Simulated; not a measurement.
# Cu2Te2, a composed functional: a self-consistent calculation at fixed positions

Program: an electronic-structure code (development build), plane waves with its own PAW datasets. The cell is strained, with displaced atoms. It was generated, and needn't be a real material.

## Input

Lengths are in Å, energies in eV and positions fractional. Keys for the starting density, mixing and convergence are left out.

```yaml
crystal:
  lattice:
    - [3.061245, -0.005213, -0.021368]
    - [-0.006761, 3.951288, 0.024911]
    - [-0.04711, 0.042347, 6.834528]
  atoms:
    - { symbol: Cu, position: [0.220286, 0.774233, 0.462511] }
    - { symbol: Cu, position: [0.789434, 0.236988, 0.535797] }
    - { symbol: Te, position: [0.243428, 0.26173, 0.211207] }
    - { symbol: Te, position: [0.786694, 0.721457, 0.775998] }
kpoints:
  mp_grid: { grid: [6, 5, 3], shift: [0.0, 0.5, 0.0] }
magnetization:
  spin_polarized: false
scf:
  occupations: { method: fermi_dirac }
  lower_state_search: "off"
hamiltonian:
  pseudopotentials: { kind: paw }
  xc: { exchange: rpbe, correlation: pbe }
basis:
  ecutwfc: 420
```

## Result

- Free energy: -27238.0032 eV per cell, -6809.5008 eV per atom (its zero depends on the PAW datasets)
- Energy extrapolated to zero smearing: -27237.9778 eV per cell
- Valence electrons: 70
- k-points at the start of the run: 46
- Spin: not polarised

Electrons near each atom are the smooth valence density's integral over a sphere (radii in Å: Cu 1.40, Te 1.40). The spheres may overlap, only waves up to 11 Å⁻¹ are summed, and the values aren't ionic charges.

| Atom | Electrons |
|---|---|
| Cu 1 | 18.84 |
| Cu 2 | 18.84 |
| Te 3 | 14.15 |
| Te 4 | 14.18 |

Long-wave Fourier components of the smooth valence density, as its integral over the cell times exp(-iG·r), in electrons:

| h k l | d, Å | Re | Im |
|---|---|---|---|
| 0 0 1 | 6.834 | -29.1 | 0.04 |
| 0 1 0 | 3.951 | 0.91 | -0.28 |
| 0 1 1 | 3.439 | -17.2 | -2.03 |
| 0 0 2 | 3.417 | 8.49 | -1.25 |
| 0 1 -1 | 3.402 | 9.08 | 0.67 |
| 1 0 0 | 3.061 | 8.94 | -0.44 |
| 1 0 -1 | 2.808 | 17.8 | -2.39 |
| 1 0 1 | 2.779 | -28.7 | 1.21 |
| 0 1 2 | 2.600 | -13.6 | -0.37 |
| 0 1 -2 | 2.569 | 22.9 | -0.91 |
| 1 -1 0 | 2.424 | -10.0 | -2.29 |
| 1 1 0 | 2.416 | 10.6 | -1.07 |
| 1 -1 -1 | 2.298 | 24.2 | 0.16 |
| 1 0 -2 | 2.296 | -2.23 | -0.42 |

This state isn't known to be the ground state.
